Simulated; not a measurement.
# S4Cu2, RPBE: a self-consistent calculation at fixed positions

Program: an electronic-structure code (development build), plane waves with its own PAW datasets. The cell is a known structure type with other elements put in, at an estimated volume. It was generated, and needn't be a real material.

## Input

Lengths are in Å, energies in eV and positions fractional. Keys for the starting density, mixing and convergence are left out.

```yaml
crystal:
  lattice:
    - [3.69954351, 0.0, 0.0]
    - [0.0, 3.69954351, 0.0]
    - [0.0, 0.0, 7.54797397]
  atoms:
    - { symbol: S, position: [0.0, 0.0, 0.0] }
    - { symbol: S, position: [0.5, 0.5, 0.0] }
    - { symbol: S, position: [0.5, 0.0, 0.63] }
    - { symbol: S, position: [0.0, 0.5, 0.37] }
    - { symbol: Cu, position: [0.5, 0.0, 0.27] }
    - { symbol: Cu, position: [0.0, 0.5, 0.73] }
kpoints:
  mp_grid: { grid: [5, 5, 3], shift: [0.5, 0.5, 0.0] }
magnetization:
  spin_polarized: false
scf:
  occupations: { method: fermi_dirac }
  lower_state_search: "off"
hamiltonian:
  pseudopotentials: { kind: paw }
  xc: rpbe
basis:
  ecutwfc: 420
```

## Result

- Free energy: -16879.1817 eV per cell, -2813.1969 eV per atom (its zero depends on the PAW datasets)
- Energy extrapolated to zero smearing: -16879.0511 eV per cell
- Valence electrons: 62
- k-points at the start of the run: 12
- Spin: not polarised

Electrons near each atom are the smooth valence density's integral over a sphere (radii in Å: S 1.32, Cu 1.40). The spheres may overlap, only waves up to 11 Å⁻¹ are summed, and the values aren't ionic charges.

| Atom | Electrons |
|---|---|
| S 1 | 5.07 |
| S 2 | 5.07 |
| S 3 | 5.01 |
| S 4 | 5.01 |
| Cu 5 | 18.13 |
| Cu 6 | 18.13 |

Long-wave Fourier components of the smooth valence density, as its integral over the cell times exp(-iG·r), in electrons:

| h k l | d, Å | Re | Im |
|---|---|---|---|
| 0 0 1 | 7.548 | -1.33 | 0.00 |
| 0 0 2 | 3.774 | -24.2 | 0.00 |
| 0 1 1 | 3.322 | 0.00 | -25.6 |
| 0 1 -1 | 3.322 | 0.00 | 25.6 |
| 1 0 1 | 3.322 | 0.00 | 25.6 |
| 1 0 -1 | 3.322 | 0.00 | -25.6 |
| 0 1 2 | 2.642 | 0.00 | 2.83 |
| 0 1 -2 | 2.642 | 0.00 | -2.83 |
| 1 0 2 | 2.642 | 0.00 | -2.83 |
| 1 0 -2 | 2.642 | 0.00 | 2.83 |
| 1 1 0 | 2.616 | -27.0 | 0.00 |
| 1 -1 0 | 2.616 | -27.0 | 0.00 |
| 0 0 3 | 2.516 | 15.9 | 0.00 |
| 1 1 1 | 2.472 | 8.94 | 0.00 |

This state isn't known to be the ground state.
